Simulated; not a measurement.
# Ba2Te8Al4, a composed functional: a self-consistent calculation at fixed positions

Program: an electronic-structure code (development build), plane waves with its own PAW datasets. The cell is a slab in vacuum. It was generated, and needn't be a real material.

## Input

Lengths are in Å, energies in eV and positions fractional. Keys for the starting density, mixing and convergence are left out.

```yaml
crystal:
  lattice:
    - [6.866137, 0.0, 0.0]
    - [-0.004192, 8.710873, 0.0]
    - [0.0, 0.0, 24.50455255]
  atoms:
    - { symbol: Ba, position: [0.983399, 0.255354, 0.34687432] }
    - { symbol: Ba, position: [0.043578, 0.733889, 0.53501503] }
    - { symbol: Te, position: [0.700648, 0.9536, 0.65312568] }
    - { symbol: Te, position: [0.716727, 0.426179, 0.59343747] }
    - { symbol: Te, position: [0.785151, 0.537526, 0.41297285] }
    - { symbol: Te, position: [0.705402, 0.088092, 0.47502953] }
    - { symbol: Te, position: [0.249083, 0.981084, 0.42427684] }
    - { symbol: Te, position: [0.278014, 0.419644, 0.46402634] }
    - { symbol: Te, position: [0.233437, 0.592032, 0.64116175] }
    - { symbol: Te, position: [0.262793, 0.040571, 0.57586583] }
    - { symbol: Al, position: [0.049268, 0.761695, 0.34995895] }
    - { symbol: Al, position: [0.045503, 0.2248, 0.51505523] }
    - { symbol: Al, position: [0.477161, 0.775684, 0.34868265] }
    - { symbol: Al, position: [0.540556, 0.221446, 0.53229094] }
kpoints:
  mp_grid: { grid: [3, 2, 1], shift: [0.5, 0.0, 0.0] }
magnetization:
  spin_polarized: false
scf:
  occupations: { method: fermi_dirac }
  lower_state_search: "off"
hamiltonian:
  pseudopotentials: { kind: paw }
  xc: { exchange: { pbe: 0.68, rpw86: 0.32 }, correlation: lda }
efield:
  axis: 3
  dipole_correction: true
  amplitude: 0.069
basis:
  ecutwfc: 420
```

## Result

- Free energy: -70729.6968 eV per cell, -5052.1212 eV per atom (its zero depends on the PAW datasets)
- Energy extrapolated to zero smearing: -70729.4639 eV per cell
- Valence electrons: 160
- k-points at the start of the run: 4
- Spin: not polarised

Electrons near each atom are the smooth valence density's integral over a sphere (radii in Å: Ba 1.40, Te 1.40, Al 1.40). The spheres may overlap, only waves up to 11 Å⁻¹ are summed, and the values aren't ionic charges.

| Atom | Electrons |
|---|---|
| Ba 1 | 7.32 |
| Ba 2 | 7.37 |
| Te 3 | 13.85 |
| Te 4 | 14.03 |
| Te 5 | 14.10 |
| Te 6 | 14.40 |
| Te 7 | 14.13 |
| Te 8 | 14.15 |
| Te 9 | 13.95 |
| Te 10 | 14.18 |
| Al 11 | 1.68 |
| Al 12 | 1.89 |
| Al 13 | 1.63 |
| Al 14 | 2.44 |

Long-wave Fourier components of the smooth valence density, as its integral over the cell times exp(-iG·r), in electrons:

| h k l | d, Å | Re | Im |
|---|---|---|---|
| 0 0 1 | 24.505 | -129 | 10.2 |
| 0 0 2 | 12.252 | 59.5 | -10.2 |
| 0 1 0 | 8.711 | 2.97 | -7.41 |
| 0 1 1 | 8.208 | -10.9 | 12.5 |
| 0 1 -1 | 8.208 | 5.68 | 7.25 |
| 0 0 3 | 8.168 | 4.11 | -2.47 |
| 0 1 2 | 7.099 | 11.7 | -17.3 |
| 0 1 -2 | 7.099 | -6.08 | -11.7 |
| 1 0 0 | 6.866 | 4.69 | -3.94 |
| 1 0 1 | 6.612 | -4.19 | -4.37 |
| 1 0 -1 | 6.612 | -1.55 | 15.0 |
| 0 0 4 | 6.126 | -31.2 | 20.3 |
| 1 0 2 | 5.990 | -0.33 | 2.97 |
| 1 0 -2 | 5.990 | -1.44 | -18.4 |

This state isn't known to be the ground state.
